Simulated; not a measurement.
# O2Ta2Hg, r2SCAN with spin-orbit coupling: a self-consistent calculation at fixed positions

Program: an electronic-structure code (development build), plane waves with its own PAW datasets. The cell is a known structure type with other elements put in, at an estimated volume. It was generated, and needn't be a real material.

## Input

Lengths are in Å, energies in eV and positions fractional. Keys for the starting density, mixing and convergence are left out.

```yaml
crystal:
  lattice:
    - [0.0, 3.418762, 0.0]
    - [3.418762, 0.0, 0.0]
    - [1.709381, 1.709381, -5.873152]
  atoms:
    - { symbol: O, position: [0.138, 0.138, 0.724] }
    - { symbol: O, position: [0.862, 0.862, 0.276] }
    - { symbol: Ta, position: [0.338, 0.338, 0.324] }
    - { symbol: Ta, position: [0.662, 0.662, 0.676] }
    - { symbol: Hg, position: [0.0, 0.0, 0.0] }
kpoints:
  mp_grid: { grid: [6, 6, 3], shift: [0.5, 0.5, 0.0] }
magnetization:
  noncollinear: true
  spin_orbit: true
scf:
  occupations: { method: gaussian, width: 0.0559 }
hamiltonian:
  pseudopotentials: { kind: paw_fr }
  xc: r2scan
basis:
  ecutwfc: 500
```

## Result

- Free energy: -34767.8403 eV per cell, -6953.5681 eV per atom (its zero depends on the PAW datasets)
- Energy extrapolated to zero smearing: -34767.8353 eV per cell
- Valence electrons: 58
- k-points at the start of the run: 33
- Spin: spinor wavefunctions, with every site's spin moment under 0.01 μB

Electrons near each atom are the smooth valence density's integral over a sphere (radii in Å: O 0.95, Ta 1.40, Hg 1.40). The spheres may overlap, only waves up to 11 Å⁻¹ are summed, and the values aren't ionic charges.

| Atom | Electrons |
|---|---|
| O 1 | 6.16 |
| O 2 | 6.16 |
| Ta 3 | 10.99 |
| Ta 4 | 10.99 |
| Hg 5 | 20.91 |

Long-wave Fourier components of the smooth valence density, as its integral over the cell times exp(-iG·r), in electrons:

| h k l | d, Å | Re | Im |
|---|---|---|---|
| 0 0 1 | 5.873 | 6.04 | 0.00 |
| 0 1 0 | 3.283 | 11.6 | 0.00 |
| 0 1 1 | 3.283 | 11.6 | 0.00 |
| 1 0 0 | 3.283 | 11.6 | 0.00 |
| 1 0 1 | 3.283 | 11.6 | 0.00 |
| 0 0 2 | 2.937 | -3.10 | 0.00 |
| 0 1 2 | 2.575 | 14.6 | 0.00 |
| 0 1 -1 | 2.575 | 14.6 | 0.00 |
| 1 0 2 | 2.575 | 14.6 | 0.00 |
| 1 0 -1 | 2.575 | 14.6 | 0.00 |
| 1 1 1 | 2.417 | 27.2 | 0.00 |
| 1 -1 0 | 2.417 | 27.2 | 0.00 |
| 1 1 0 | 2.236 | 4.24 | 0.00 |
| 1 1 2 | 2.236 | 4.24 | 0.00 |

This state isn't known to be the ground state.
